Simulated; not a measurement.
# Mg8Li8N8, r2SCAN: a self-consistent calculation at fixed positions

Program: an electronic-structure code (development build), plane waves with its own PAW datasets. The cell is a slab in vacuum. It was generated, and needn't be a real material.

## Input

Lengths are in Å, energies in eV and positions fractional. Keys for the starting density, mixing and convergence are left out.

```yaml
crystal:
  lattice:
    - [5.064694, 0.0, 0.0]
    - [-0.061266, 7.37325, 0.0]
    - [0.0, 0.0, 22.57348876]
  atoms:
    - { symbol: Mg, position: [0.023077, 0.136131, 0.37654791] }
    - { symbol: Mg, position: [0.05834, 0.153412, 0.53286316] }
    - { symbol: Mg, position: [0.552763, 0.385366, 0.46538947] }
    - { symbol: Mg, position: [0.613163, 0.427234, 0.61317665] }
    - { symbol: Mg, position: [0.533769, 0.671169, 0.39386838] }
    - { symbol: Mg, position: [0.509389, 0.64423, 0.54223451] }
    - { symbol: Mg, position: [0.996959, 0.918941, 0.45695451] }
    - { symbol: Mg, position: [0.073327, 0.902176, 0.62051754] }
    - { symbol: Li, position: [0.578283, 0.108521, 0.38432958] }
    - { symbol: Li, position: [0.601455, 0.129441, 0.53654938] }
    - { symbol: Li, position: [0.041426, 0.420282, 0.45325703] }
    - { symbol: Li, position: [0.089682, 0.437638, 0.61905026] }
    - { symbol: Li, position: [0.955667, 0.608794, 0.38218949] }
    - { symbol: Li, position: [0.057133, 0.611, 0.54179823] }
    - { symbol: Li, position: [0.504244, 0.974425, 0.47049265] }
    - { symbol: Li, position: [0.544903, 0.965014, 0.62259155] }
    - { symbol: "N", position: [0.313712, 0.400426, 0.37894782] }
    - { symbol: "N", position: [0.361701, 0.403148, 0.53179011] }
    - { symbol: "N", position: [0.846209, 0.15385, 0.45887834] }
    - { symbol: "N", position: [0.764886, 0.187777, 0.61343421] }
    - { symbol: "N", position: [0.284552, 0.885855, 0.39180563] }
    - { symbol: "N", position: [0.235496, 0.915309, 0.53825469] }
    - { symbol: "N", position: [0.770786, 0.619854, 0.46556218] }
    - { symbol: "N", position: [0.837728, 0.710733, 0.62345209] }
kpoints:
  mp_grid: { grid: [4, 3, 1], shift: [0.5, 0.0, 0.0] }
magnetization:
  spin_polarized: false
scf:
  occupations: { method: fermi_dirac }
  lower_state_search: "off"
hamiltonian:
  pseudopotentials: { kind: paw }
  xc: r2scan
efield:
  axis: 3
  dipole_correction: true
basis:
  ecutwfc: 500
```

## Result

- Free energy: -20133.2680 eV per cell, -838.8862 eV per atom (its zero depends on the PAW datasets)
- Energy extrapolated to zero smearing: -20133.2593 eV per cell
- Valence electrons: 144
- k-points at the start of the run: 6
- Spin: not polarised

Electrons near each atom are the smooth valence density's integral over a sphere (radii in Å: Mg 1.40, Li 1.40, N 1.02). The spheres may overlap, only waves up to 11 Å⁻¹ are summed, and the values aren't ionic charges.

| Atom | Electrons |
|---|---|
| Mg 1 | 9.09 |
| Mg 2 | 9.63 |
| Mg 3 | 10.00 |
| Mg 4 | 9.38 |
| Mg 5 | 9.36 |
| Mg 6 | 9.48 |
| Mg 7 | 9.75 |
| Mg 8 | 9.55 |
| Li 9 | 2.91 |
| Li 10 | 3.42 |
| Li 11 | 3.31 |
| Li 12 | 2.70 |
| Li 13 | 2.83 |
| Li 14 | 3.08 |
| Li 15 | 3.24 |
| Li 16 | 2.92 |
| N 17 | 4.58 |
| N 18 | 4.95 |
| N 19 | 4.99 |
| N 20 | 4.74 |
| N 21 | 4.72 |
| N 22 | 4.84 |
| N 23 | 4.85 |
| N 24 | 4.69 |

Long-wave Fourier components of the smooth valence density, as its integral over the cell times exp(-iG·r), in electrons:

| h k l | d, Å | Re | Im |
|---|---|---|---|
| 0 0 1 | 22.573 | -122 | 0.20 |
| 0 0 2 | 11.287 | 69.3 | 0.28 |
| 0 0 3 | 7.524 | -11.8 | -1.50 |
| 0 1 0 | 7.373 | 1.48 | -1.44 |
| 0 1 1 | 7.009 | -2.78 | 0.36 |
| 0 1 -1 | 7.009 | 1.15 | 3.15 |
| 0 1 2 | 6.173 | 1.20 | -0.25 |
| 0 1 -2 | 6.173 | -2.62 | -5.08 |
| 0 0 4 | 5.643 | -24.5 | 2.74 |
| 0 1 3 | 5.266 | 2.25 | 1.20 |
| 0 1 -3 | 5.266 | 1.63 | 6.76 |
| 1 0 0 | 5.064 | 2.03 | 3.91 |
| 1 0 1 | 4.942 | -7.61 | -1.60 |
| 1 0 -1 | 4.942 | 6.12 | -4.66 |

This state isn't known to be the ground state.
